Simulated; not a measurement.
# ScSi2, r2SCAN: a self-consistent calculation at fixed positions

Program: an electronic-structure code (development build), plane waves with its own PAW datasets. The cell is a known structure type with other elements put in, then strained and with its atoms displaced. It was generated, and needn't be a real material.

## Input

Lengths are in Å, energies in eV and positions fractional. Keys for the starting density, mixing and convergence are left out.

```yaml
crystal:
  lattice:
    - [1.816688, 3.160112, 0.001299]
    - [-1.824921, 3.164865, 0.002731]
    - [-0.001601, 0.0026, 4.09253]
  atoms:
    - { symbol: Sc, position: [0.930635, 0.026007, 0.020657] }
    - { symbol: Si, position: [0.315732, 0.328699, 0.497159] }
    - { symbol: Si, position: [0.610388, 0.692079, 0.488815] }
kpoints:
  mp_grid: { grid: [6, 6, 5], shift: [0.5, 0.0, 0.5] }
magnetization:
  spin_polarized: false
scf:
  occupations: { method: fermi_dirac, width: 0.0348 }
  lower_state_search: "off"
hamiltonian:
  pseudopotentials: { kind: paw }
  xc: r2scan
basis:
  ecutwfc: 500
```

## Result

- Free energy: -3418.6667 eV per cell, -1139.5556 eV per atom (its zero depends on the PAW datasets)
- Energy extrapolated to zero smearing: -3418.6628 eV per cell
- Valence electrons: 19
- k-points at the start of the run: 90
- Spin: not polarised

Electrons near each atom are the smooth valence density's integral over a sphere (radii in Å: Sc 1.40, Si 1.40). The spheres may overlap, only waves up to 11 Å⁻¹ are summed, and the values aren't ionic charges.

| Atom | Electrons |
|---|---|
| Sc 1 | 9.60 |
| Si 2 | 4.28 |
| Si 3 | 4.28 |

Long-wave Fourier components of the smooth valence density, as its integral over the cell times exp(-iG·r), in electrons:

| h k l | d, Å | Re | Im |
|---|---|---|---|
| 0 0 1 | 4.093 | 3.66 | -1.23 |
| 1 1 0 | 3.163 | 5.13 | 1.59 |
| 0 1 0 | 3.159 | 5.44 | -1.02 |
| 1 0 0 | 3.152 | 4.41 | 2.44 |
| 1 1 1 | 2.504 | 5.77 | 0.85 |
| 0 1 1 | 2.502 | 5.55 | -1.56 |
| 1 1 -1 | 2.501 | 5.44 | 2.16 |
| 0 1 -1 | 2.499 | 5.71 | -0.21 |
| 1 0 -1 | 2.497 | 5.14 | 2.98 |
| 1 0 1 | 2.497 | 5.78 | 1.79 |
| 0 0 2 | 2.046 | 4.20 | -1.03 |
| 1 2 0 | 1.827 | 3.24 | 0.36 |
| 2 1 0 | 1.823 | 2.47 | 2.21 |
| 1 -1 0 | 1.821 | 2.68 | 1.92 |

This state isn't known to be the ground state.
